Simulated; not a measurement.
# Tl4Au11Rb8, r2SCAN: a self-consistent calculation at fixed positions

Program: an electronic-structure code (development build), plane waves with its own PAW datasets. The cell is a crystal's, with a point defect. It was generated, and needn't be a real material.

## Input

Lengths are in Å, energies in eV and positions fractional. Keys for the starting density, mixing and convergence are left out.

```yaml
crystal:
  lattice:
    - [5.723062, -0.04013, -9.176563]
    - [-0.027867, 6.816458, 0.012474]
    - [5.784625, -0.00666, 9.215086]
  atoms:
    - { symbol: Tl, position: [0.328552, 0.492729, 0.898967] }
    - { symbol: Tl, position: [0.829575, 0.47485, 0.419154] }
    - { symbol: Tl, position: [0.128074, 0.540999, 0.554366] }
    - { symbol: Tl, position: [0.684325, 0.509244, 0.092] }
    - { symbol: Au, position: [0.241146, 0.241739, 0.035974] }
    - { symbol: Au, position: [0.759871, 0.20699, 0.489562] }
    - { symbol: Au, position: [0.237601, 0.81072, 0.038124] }
    - { symbol: Au, position: [0.745744, 0.77814, 0.521192] }
    - { symbol: Au, position: [0.251833, 0.798385, 0.441541] }
    - { symbol: Au, position: [0.753241, 0.745145, 0.969668] }
    - { symbol: Au, position: [0.242885, 0.213696, 0.496381] }
    - { symbol: Au, position: [0.729226, 0.253914, 0.9847] }
    - { symbol: Au, position: [0.984341, 0.990539, 0.995496] }
    - { symbol: Au, position: [0.529846, 0.996632, 0.47757] }
    - { symbol: Au, position: [0.755035, 0.029395, 0.726451] }
    - { symbol: Rb, position: [0.420703, 0.955434, 0.791827] }
    - { symbol: Rb, position: [0.956605, 0.015279, 0.317511] }
    - { symbol: Rb, position: [0.07506, 0.96972, 0.721681] }
    - { symbol: Rb, position: [0.560626, 0.024987, 0.194689] }
    - { symbol: Rb, position: [0.052383, 0.544294, 0.1537] }
    - { symbol: Rb, position: [0.566787, 0.494969, 0.718608] }
    - { symbol: Rb, position: [0.449268, 0.545205, 0.310709] }
    - { symbol: Rb, position: [0.95217, 0.489309, 0.796122] }
kpoints:
  mp_grid: { grid: [2, 3, 2], shift: [0.5, 0.0, 0.0] }
magnetization:
  spin_polarized: false
scf:
  occupations: { method: methfessel_paxton, width: 0.0682 }
  lower_state_search: "off"
hamiltonian:
  pseudopotentials: { kind: paw }
  xc: r2scan
basis:
  ecutwfc: 500
```

## Result

- Free energy: -216857.6782 eV per cell, -9428.5947 eV per atom (its zero depends on the PAW datasets)
- Energy extrapolated to zero smearing: -216857.6772 eV per cell
- Valence electrons: 333
- k-points at the start of the run: 6
- Spin: not polarised

Electrons near each atom are the smooth valence density's integral over a sphere (radii in Å: Tl 1.40, Au 1.40, Rb 1.40). The spheres may overlap, only waves up to 11 Å⁻¹ are summed, and the values aren't ionic charges.

| Atom | Electrons |
|---|---|
| Tl 1 | 11.29 |
| Tl 2 | 11.71 |
| Tl 3 | 11.33 |
| Tl 4 | 11.77 |
| Au 5 | 17.82 |
| Au 6 | 18.16 |
| Au 7 | 17.81 |
| Au 8 | 17.92 |
| Au 9 | 17.80 |
| Au 10 | 17.97 |
| Au 11 | 17.81 |
| Au 12 | 18.05 |
| Au 13 | 17.76 |
| Au 14 | 17.84 |
| Au 15 | 17.80 |
| Rb 16 | 7.46 |
| Rb 17 | 7.48 |
| Rb 18 | 7.48 |
| Rb 19 | 7.48 |
| Rb 20 | 7.48 |
| Rb 21 | 7.49 |
| Rb 22 | 7.47 |
| Rb 23 | 7.47 |

Long-wave Fourier components of the smooth valence density, as its integral over the cell times exp(-iG·r), in electrons:

| h k l | d, Å | Re | Im |
|---|---|---|---|
| 0 0 1 | 9.785 | -2.12 | 7.97 |
| 1 0 0 | 9.726 | 6.80 | 23.6 |
| 1 0 -1 | 9.196 | 31.4 | -9.00 |
| 0 1 0 | 6.816 | 29.7 | 3.29 |
| 1 0 1 | 5.754 | -1.68 | -2.33 |
| 0 1 -1 | 5.606 | -14.1 | -10.1 |
| 1 -1 0 | 5.605 | -7.82 | 5.31 |
| 0 1 1 | 5.580 | -10.7 | 10.7 |
| 1 1 0 | 5.559 | 5.78 | 8.50 |
| 1 -1 -1 | 5.486 | 56.0 | -26.4 |
| 1 1 -1 | 5.466 | 50.5 | 0.68 |
| 1 0 -2 | 5.426 | 10.5 | 1.69 |
| 2 0 -1 | 5.396 | 3.57 | 10.2 |
| 0 0 2 | 4.892 | 114 | 8.37 |

This state isn't known to be the ground state.
